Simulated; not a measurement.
# S2Cr, PBE0: a self-consistent calculation at fixed positions

Program: an electronic-structure code (development build), plane waves with its own PAW datasets. The cell is a known structure type with other elements put in, at an estimated volume. It was generated, and needn't be a real material.

## Input

Lengths are in Å, energies in eV and positions fractional. Keys for the starting density, mixing and convergence are left out.

```yaml
crystal:
  lattice:
    - [1.644797, 2.848869, 0.0]
    - [-1.644797, 2.848869, 0.0]
    - [0.0, 0.0, 4.912448]
  atoms:
    - { symbol: S, position: [0.6667, 0.6666, 0.2729] }
    - { symbol: S, position: [0.3333, 0.3334, 0.7271] }
    - { symbol: Cr, position: [0.0, 0.0, 0.0], spin: 3.0 }
kpoints:
  mp_grid: { grid: [4, 4, 2], shift: [0, 0, 0] }
magnetization:
  spin_polarized: true
scf:
  occupations: { method: fermi_dirac }
hamiltonian:
  pseudopotentials: { kind: paw }
  xc: pbe0
basis:
  ecutwfc: 420
```

## Result

The hybrid ran on the mesh above. Its free energy and density were then corrected to a 6×6×4 mesh, by adding the change that a PBE run showed between the two meshes.

- Free energy: -5183.9167 eV per cell, -1727.9722 eV per atom (its zero depends on the PAW datasets)
- Valence electrons: 26
- k-points at the start of the run: 14
- Spin: collinear
- Total spin moment of the cell: about 2.1 μB

Electrons near each atom are the smooth valence density's integral over a sphere (radii in Å: S 1.32, Cr 1.40). The spheres may overlap, only waves up to 11 Å⁻¹ are summed, and the values aren't ionic charges. The spin moments are the program's own, from other spheres that don't overlap.

| Atom | Electrons | Spin moment, μB |
|---|---|---|
| S 1 | 5.43 | -0.30 |
| S 2 | 5.43 | -0.30 |
| Cr 3 | 13.79 | 2.58 |

Long-wave Fourier components of the smooth valence density, as the integral over the cell of the density times exp(-iG·r), in electrons:

| h k l | d, Å | Re | Im |
|---|---|---|---|
| 0 0 1 | 4.912 | 10.5 | 0.00 |
| 0 1 0 | 2.849 | 6.66 | 0.00 |
| 1 0 0 | 2.849 | 6.66 | 0.00 |
| 1 1 0 | 2.849 | 6.66 | 0.00 |
| 0 1 1 | 2.464 | 11.2 | 0.00 |
| 0 1 -1 | 2.464 | 5.34 | 0.00 |
| 1 0 1 | 2.464 | 11.2 | 0.00 |
| 1 0 -1 | 2.464 | 5.33 | 0.00 |
| 1 1 1 | 2.464 | 5.33 | 0.00 |
| 1 1 -1 | 2.464 | 11.2 | 0.00 |
| 0 0 2 | 2.456 | 4.76 | 0.00 |
| 0 1 2 | 1.860 | 6.39 | 0.00 |
| 0 1 -2 | 1.860 | 6.79 | 0.00 |
| 1 0 2 | 1.860 | 6.39 | 0.00 |

This state isn't known to be the ground state. The atoms' spin moments are those before the correction to the finer mesh. A hybrid can settle in a wrong state on a partly filled d or f shell, so these values are doubtful.
